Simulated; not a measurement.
# AlB2Fe2ErBi, r2SCAN +U: a self-consistent calculation at fixed positions

Program: an electronic-structure code (development build), plane waves with its own PAW datasets. The cell is a stack of two films. It was generated, and needn't be a real material.

## Input

Lengths are in Å, energies in eV and positions fractional. Keys for the starting density, mixing and convergence are left out.

```yaml
crystal:
  lattice:
    - [3.318218, 0.003947, 0.014045]
    - [0.003976, 3.323533, 0.005278]
    - [0.041291, 0.015405, 9.754372]
  atoms:
    - { symbol: Al, position: [0.025655, 0.634303, 0.366497] }
    - { symbol: B, position: [0.010414, 0.644028, 0.179023] }
    - { symbol: B, position: [0.044598, 0.137902, 0.125804] }
    - { symbol: Fe, position: [0.529961, 0.636114, 0.065609] }
    - { symbol: Fe, position: [0.533416, 0.133461, 0.233106] }
    - { symbol: Er, position: [0.068969, 0.479435, 0.600586] }
    - { symbol: Bi, position: [0.563025, 0.983733, 0.844409] }
kpoints:
  mp_grid: { grid: [5, 5, 2], shift: [0.5, 0.0, 0.5] }
magnetization:
  spin_polarized: false
scf:
  occupations: { method: methfessel_paxton, width: 0.1303 }
hamiltonian:
  pseudopotentials: { kind: paw }
  xc: r2scan
  hubbard:
    projectors: all-electron-ortho-atomic
    sites: [{ species: Er, l: f, u_eff: 3.21 }]
basis:
  ecutwfc: 500
```

## Result

- Free energy: -34327.0923 eV per cell, -4903.8703 eV per atom (its zero depends on the PAW datasets)
- Energy extrapolated to zero smearing: -34327.0912 eV per cell
- Valence electrons: 78
- k-points at the start of the run: 25
- Spin: not polarised

Electrons near each atom are the smooth valence density's integral over a sphere (radii in Å: Al 1.40, B 1.15, Fe 1.40, Er 1.40, Bi 1.40). The spheres may overlap, only waves up to 11 Å⁻¹ are summed, and the values aren't ionic charges.

| Atom | Electrons |
|---|---|
| Al 1 | 2.69 |
| B 2 | 3.58 |
| B 3 | 3.27 |
| Fe 4 | 16.38 |
| Fe 5 | 16.40 |
| Er 6 | 20.25 |
| Bi 7 | 13.00 |

Eigenvalues of the Hubbard occupation matrices (for one spin):

- Er 6 4f: 0.00 0.96 0.98 0.99 0.99 0.99 0.99

Long-wave Fourier components of the smooth valence density, as its integral over the cell times exp(-iG·r), in electrons:

| h k l | d, Å | Re | Im |
|---|---|---|---|
| 0 0 1 | 9.754 | 8.14 | -4.04 |
| 0 0 2 | 4.877 | -4.52 | -22.3 |
| 0 1 0 | 3.324 | -6.97 | -0.25 |
| 1 0 0 | 3.318 | -13.8 | 1.00 |
| 0 0 3 | 3.251 | -5.60 | 15.1 |
| 1 0 1 | 3.150 | -22.0 | 23.9 |
| 0 1 1 | 3.149 | 6.90 | 2.52 |
| 0 1 -1 | 3.143 | 15.0 | 14.8 |
| 1 0 -1 | 3.133 | -29.8 | -6.09 |
| 1 0 2 | 2.754 | 2.16 | -13.2 |
| 0 1 2 | 2.751 | -16.7 | 35.0 |
| 0 1 -2 | 2.742 | -19.8 | -10.7 |
| 1 0 -2 | 2.733 | 14.9 | 6.02 |
| 0 0 4 | 2.438 | -7.41 | -16.0 |

This state isn't known to be the ground state.
